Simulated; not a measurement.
# CsCl, r2SCAN: a self-consistent calculation at fixed positions

Program: an electronic-structure code (development build), plane waves with its own PAW datasets. The cell is a known structure type with other elements put in, then strained and with its atoms displaced. It was generated, and needn't be a real material.

## Input

Lengths are in Å, energies in eV and positions fractional. Keys for the starting density, mixing and convergence are left out.

```yaml
crystal:
  lattice:
    - [-0.009708, 3.295141, 3.238323]
    - [3.24124, 0.044452, 3.184164]
    - [3.240331, 3.240072, 0.045361]
  atoms:
    - { symbol: Cs, position: [0.998433, 0.007883, 0.901064] }
    - { symbol: Cl, position: [0.469055, 0.538833, 0.501666] }
kpoints:
  mp_grid: { grid: [5, 5, 5], shift: [0.5, 0.5, 0.0] }
magnetization:
  spin_polarized: false
scf:
  occupations: { method: fermi_dirac }
  lower_state_search: "off"
hamiltonian:
  pseudopotentials: { kind: paw }
  xc: r2scan
basis:
  ecutwfc: 500
```

## Result

- Free energy: -6773.2729 eV per cell, -3386.6365 eV per atom (its zero depends on the PAW datasets)
- Energy extrapolated to zero smearing: -6773.2729 eV per cell
- Valence electrons: 16
- k-points at the start of the run: 63
- Spin: not polarised

Electrons near each atom are the smooth valence density's integral over a sphere (radii in Å: Cs 1.40, Cl 1.28). The spheres may overlap, only waves up to 11 Å⁻¹ are summed, and the values aren't ionic charges.

| Atom | Electrons |
|---|---|
| Cs 1 | 6.76 |
| Cl 2 | 6.31 |

Long-wave Fourier components of the smooth valence density, as its integral over the cell times exp(-iG·r), in electrons:

| h k l | d, Å | Re | Im |
|---|---|---|---|
| 1 0 0 | 3.771 | -0.21 | -0.85 |
| 1 1 1 | 3.756 | -1.00 | 2.66 |
| 0 1 0 | 3.687 | -0.20 | 0.89 |
| 0 0 1 | 3.686 | -1.11 | 2.51 |
| 0 1 1 | 3.246 | 6.83 | 0.86 |
| 1 0 1 | 3.244 | 6.76 | 2.79 |
| 1 1 0 | 3.187 | 7.30 | -0.33 |
| 2 1 1 | 2.310 | 3.25 | 1.05 |
| 1 -1 0 | 2.298 | 3.24 | 0.98 |
| 1 1 2 | 2.291 | 2.56 | 1.07 |
| 1 0 -1 | 2.277 | 3.07 | -0.31 |
| 1 2 1 | 2.271 | 3.04 | 0.02 |
| 0 1 -1 | 2.239 | 2.84 | -1.19 |
| 2 0 1 | 1.972 | -0.78 | -0.11 |

This state isn't known to be the ground state.
